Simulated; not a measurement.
# Li2SnCd, HSE06: a self-consistent calculation at fixed positions

Program: an electronic-structure code (development build), plane waves with its own PAW datasets. The cell is a known structure type with other elements put in, at an estimated volume. It was generated, and needn't be a real material.

## Input

Lengths are in Å, energies in eV and positions fractional. Keys for the starting density, mixing and convergence are left out.

```yaml
crystal:
  lattice:
    - [0.0, 3.387469, 3.387469]
    - [3.387469, 0.0, 3.387469]
    - [3.387469, 3.387469, 0.0]
  atoms:
    - { symbol: Li, position: [0.25, 0.25, 0.25] }
    - { symbol: Sn, position: [0.0, 0.0, 0.0] }
    - { symbol: Cd, position: [0.75, 0.75, 0.75] }
    - { symbol: Li, position: [0.5, 0.5, 0.5] }
kpoints:
  mp_grid: { grid: [3, 3, 3], shift: [0, 0, 0] }
magnetization:
  spin_polarized: false
scf:
  occupations: { method: fermi_dirac }
hamiltonian:
  pseudopotentials: { kind: paw }
  xc: hse06
basis:
  ecutwfc: 420
```

## Result

The hybrid ran on the mesh above. Its free energy and density were then corrected to a 5×5×5 mesh, by adding the change that a PBE run showed between the two meshes.

- Free energy: -14697.3176 eV per cell, -3674.3294 eV per atom (its zero depends on the PAW datasets)
- Valence electrons: 40
- k-points at the start of the run: 4
- Spin: not polarised

Electrons near each atom are the smooth valence density's integral over a sphere (radii in Å: Li 1.40, Sn 1.40, Cd 1.40). The spheres may overlap, only waves up to 11 Å⁻¹ are summed, and the values aren't ionic charges.

| Atom | Electrons |
|---|---|
| Li 1 | 2.60 |
| Sn 2 | 12.32 |
| Cd 3 | 18.77 |
| Li 4 | 2.53 |

Long-wave Fourier components of the smooth valence density, as the integral over the cell of the density times exp(-iG·r), in electrons:

| h k l | d, Å | Re | Im |
|---|---|---|---|
| 0 1 0 | 3.912 | 7.90 | 13.5 |
| 1 0 0 | 3.912 | 7.90 | 13.5 |
| 1 1 1 | 3.912 | 7.90 | -13.5 |
| 0 0 1 | 3.912 | 7.90 | 13.5 |
| 0 1 1 | 3.388 | -5.49 | 0.00 |
| 1 0 1 | 3.388 | -5.49 | 0.00 |
| 1 1 0 | 3.388 | -5.49 | 0.00 |
| 1 1 2 | 2.395 | 20.9 | 0.00 |
| 1 2 1 | 2.395 | 20.9 | 0.00 |
| 1 -1 0 | 2.395 | 20.9 | 0.00 |
| 2 1 1 | 2.395 | 20.9 | 0.00 |
| 0 1 -1 | 2.395 | 20.9 | 0.00 |
| 1 0 -1 | 2.395 | 20.9 | 0.00 |
| 0 1 2 | 2.043 | 3.80 | -7.95 |

This state isn't known to be the ground state.
